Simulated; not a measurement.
# Tl2Ag2Ca2, a composed functional: a self-consistent calculation at fixed positions

Program: an electronic-structure code (development build), plane waves with its own PAW datasets. The cell is a known structure type with other elements put in, at an estimated volume. It was generated, and needn't be a real material.

## Input

Lengths are in Å, energies in eV and positions fractional. Keys for the starting density, mixing and convergence are left out.

```yaml
crystal:
  lattice:
    - [4.760032, 0.0, 0.0]
    - [-2.380016, 4.122313, 0.0]
    - [0.0, 0.0, 7.943797]
  atoms:
    - { symbol: Tl, position: [0.3333, 0.6667, 0.25] }
    - { symbol: Tl, position: [0.6666, 0.3333, 0.75] }
    - { symbol: Ag, position: [0.3333, 0.6667, 0.75] }
    - { symbol: Ag, position: [0.6666, 0.3333, 0.25] }
    - { symbol: Ca, position: [0.0, 0.0, 0.0] }
    - { symbol: Ca, position: [0.0, 0.0, 0.5] }
kpoints:
  mp_grid: { grid: [5, 5, 3], shift: [0.0, 0.0, 0.5] }
magnetization:
  spin_polarized: false
scf:
  occupations: { method: cold, width: 0.0165 }
  lower_state_search: "off"
hamiltonian:
  pseudopotentials: { kind: paw }
  xc: { exchange: r2scan, correlation: pbesol }
basis:
  ecutwfc: 500
```

## Result

- Free energy: -41822.6372 eV per cell, -6970.4395 eV per atom (its zero depends on the PAW datasets)
- Energy extrapolated to zero smearing: -41822.6372 eV per cell
- Valence electrons: 84
- k-points at the start of the run: 18
- Spin: not polarised

Electrons near each atom are the smooth valence density's integral over a sphere (radii in Å: Tl 1.40, Ag 1.40, Ca 1.40). The spheres may overlap, only waves up to 11 Å⁻¹ are summed, and the values aren't ionic charges.

| Atom | Electrons |
|---|---|
| Tl 1 | 11.43 |
| Tl 2 | 11.43 |
| Ag 3 | 18.15 |
| Ag 4 | 18.15 |
| Ca 5 | 8.33 |
| Ca 6 | 8.33 |

Long-wave Fourier components of the smooth valence density, as its integral over the cell times exp(-iG·r), in electrons:

| h k l | d, Å | Re | Im |
|---|---|---|---|
| 0 1 0 | 4.122 | -10.4 | 0.00 |
| 1 0 0 | 4.122 | -10.4 | -0.01 |
| 1 -1 0 | 4.122 | -10.4 | -0.01 |
| 0 0 2 | 3.972 | -34.2 | 0.00 |
| 0 1 1 | 3.659 | -10.4 | 0.00 |
| 0 1 -1 | 3.659 | 10.4 | 0.00 |
| 1 0 1 | 3.659 | 10.4 | 0.00 |
| 1 0 -1 | 3.659 | -10.4 | 0.00 |
| 1 -1 1 | 3.659 | -10.4 | 0.00 |
| 1 -1 -1 | 3.659 | 10.4 | 0.00 |
| 0 1 2 | 2.860 | 29.4 | 0.00 |
| 0 1 -2 | 2.860 | 29.4 | 0.00 |
| 1 0 2 | 2.860 | 29.4 | 0.01 |
| 1 0 -2 | 2.860 | 29.4 | 0.01 |

This state isn't known to be the ground state.
